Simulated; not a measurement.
# Br4N4Hf4, a composed functional: a self-consistent calculation at fixed positions

Program: an electronic-structure code (development build), plane waves with its own PAW datasets. The cell is strained, with displaced atoms. It was generated, and needn't be a real material.

## Input

Lengths are in Å, energies in eV and positions fractional. Keys for the starting density, mixing and convergence are left out.

```yaml
crystal:
  lattice:
    - [4.221091, -0.032169, -0.026117]
    - [-0.055655, 7.089118, 0.017763]
    - [-0.054842, 0.021559, 8.586576]
  atoms:
    - { symbol: Br, position: [0.268473, 0.123274, 0.333596] }
    - { symbol: Br, position: [0.242178, 0.622337, 0.337953] }
    - { symbol: Br, position: [0.747218, 0.376733, 0.653924] }
    - { symbol: Br, position: [0.742855, 0.870781, 0.651852] }
    - { symbol: "N", position: [0.252932, 0.127725, 0.959317] }
    - { symbol: "N", position: [0.244964, 0.616241, 0.959327] }
    - { symbol: "N", position: [0.747363, 0.373358, 0.043004] }
    - { symbol: "N", position: [0.748759, 0.886655, 0.046676] }
    - { symbol: Hf, position: [0.265267, 0.376109, 0.096995] }
    - { symbol: Hf, position: [0.247568, 0.886687, 0.100663] }
    - { symbol: Hf, position: [0.741534, 0.123403, 0.908207] }
    - { symbol: Hf, position: [0.734642, 0.621563, 0.903452] }
kpoints:
  mp_grid: { grid: [4, 3, 2], shift: [0.5, 0.5, 0.5] }
magnetization:
  spin_polarized: false
scf:
  occupations: { method: fermi_dirac }
  lower_state_search: "off"
hamiltonian:
  pseudopotentials: { kind: paw }
  xc: { exchange: r2scan, correlation: pbesol }
basis:
  ecutwfc: 500
```

## Result

- Free energy: -75743.9371 eV per cell, -6311.9948 eV per atom (its zero depends on the PAW datasets)
- Energy extrapolated to zero smearing: -75743.9371 eV per cell
- Valence electrons: 152
- k-points at the start of the run: 12
- Spin: not polarised

Electrons near each atom are the smooth valence density's integral over a sphere (radii in Å: Br 1.40, N 1.02, Hf 1.40). The spheres may overlap, only waves up to 11 Å⁻¹ are summed, and the values aren't ionic charges.

| Atom | Electrons |
|---|---|
| Br 1 | 6.21 |
| Br 2 | 6.18 |
| Br 3 | 6.15 |
| Br 4 | 6.14 |
| N 5 | 5.14 |
| N 6 | 5.09 |
| N 7 | 5.13 |
| N 8 | 5.11 |
| Hf 9 | 24.26 |
| Hf 10 | 24.14 |
| Hf 11 | 24.23 |
| Hf 12 | 24.06 |

Long-wave Fourier components of the smooth valence density, as its integral over the cell times exp(-iG·r), in electrons:

| h k l | d, Å | Re | Im |
|---|---|---|---|
| 0 0 1 | 8.586 | 84.9 | -1.88 |
| 0 1 0 | 7.088 | 0.70 | -1.76 |
| 0 1 1 | 5.479 | 0.15 | -4.04 |
| 0 1 -1 | 5.453 | 1.61 | -0.51 |
| 0 0 2 | 4.293 | 36.4 | -1.89 |
| 1 0 0 | 4.221 | -5.37 | -0.03 |
| 1 0 -1 | 3.807 | 50.4 | 0.72 |
| 1 0 1 | 3.769 | -57.1 | -0.62 |
| 0 1 2 | 3.680 | -0.42 | -3.87 |
| 0 1 -2 | 3.664 | 1.03 | -0.15 |
| 1 -1 0 | 3.651 | 2.24 | -2.12 |
| 1 1 0 | 3.602 | 0.77 | 0.80 |
| 0 2 0 | 3.544 | 5.18 | -0.19 |
| 1 -1 -1 | 3.376 | 3.99 | -0.59 |

This state isn't known to be the ground state.
